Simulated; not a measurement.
# Sb4Cu2Pr2, r2SCAN: a self-consistent calculation at fixed positions

Program: an electronic-structure code (development build), plane waves with its own PAW datasets. The cell is strained, with displaced atoms. It was generated, and needn't be a real material.

## Input

Lengths are in Å, energies in eV and positions fractional. Keys for the starting density, mixing and convergence are left out.

```yaml
crystal:
  lattice:
    - [4.322305, 0.022985, -0.009393]
    - [0.022985, 4.418325, -0.018677]
    - [-0.022175, -0.044091, 10.077053]
  atoms:
    - { symbol: Sb, position: [0.233765, 0.261234, 0.649352] }
    - { symbol: Sb, position: [0.742734, 0.723577, 0.369269] }
    - { symbol: Cu, position: [0.763992, 0.192181, 0.008458] }
    - { symbol: Cu, position: [0.241524, 0.717926, 0.996949] }
    - { symbol: Pr, position: [0.21772, 0.235199, 0.244028] }
    - { symbol: Pr, position: [0.754612, 0.739208, 0.765096] }
    - { symbol: Sb, position: [0.758446, 0.194694, 0.494769] }
    - { symbol: Sb, position: [0.264108, 0.773767, 0.507261] }
kpoints:
  mp_grid: { grid: [4, 4, 2], shift: [0.5, 0.0, 0.0] }
magnetization:
  spin_polarized: false
scf:
  occupations: { method: gaussian, width: 0.0388 }
  lower_state_search: standard
hamiltonian:
  pseudopotentials: { kind: paw }
  xc: r2scan
basis:
  ecutwfc: 500
```

## Result

- Free energy: -53144.7735 eV per cell, -6643.0967 eV per atom (its zero depends on the PAW datasets)
- Energy extrapolated to zero smearing: -53144.7626 eV per cell
- Valence electrons: 124
- k-points at the start of the run: 16
- Spin: not polarised

Electrons near each atom are the smooth valence density's integral over a sphere (radii in Å: Sb 1.40, Cu 1.40, Pr 1.40). The spheres may overlap, only waves up to 11 Å⁻¹ are summed, and the values aren't ionic charges.

| Atom | Electrons |
|---|---|
| Sb 1 | 13.54 |
| Sb 2 | 13.69 |
| Cu 3 | 18.17 |
| Cu 4 | 18.17 |
| Pr 5 | 10.42 |
| Pr 6 | 10.43 |
| Sb 7 | 13.75 |
| Sb 8 | 13.72 |

Long-wave Fourier components of the smooth valence density, as its integral over the cell times exp(-iG·r), in electrons:

| h k l | d, Å | Re | Im |
|---|---|---|---|
| 0 0 1 | 10.077 | -7.70 | 0.57 |
| 0 0 2 | 5.038 | 35.5 | 0.13 |
| 0 1 0 | 4.418 | 5.68 | 1.15 |
| 1 0 0 | 4.322 | 4.53 | 0.18 |
| 0 1 -1 | 4.059 | -0.34 | 0.78 |
| 0 1 1 | 4.034 | -1.94 | -1.17 |
| 1 0 -1 | 3.978 | -1.05 | -0.43 |
| 1 0 1 | 3.966 | 5.93 | -0.84 |
| 0 0 3 | 3.359 | 25.6 | -4.00 |
| 0 1 -2 | 3.336 | 28.0 | 5.16 |
| 0 1 2 | 3.308 | -13.4 | 1.83 |
| 1 0 -2 | 3.288 | 19.3 | 3.44 |
| 1 0 2 | 3.273 | -19.1 | 0.68 |
| 1 1 0 | 3.106 | 16.7 | 4.09 |

This state isn't known to be the ground state.
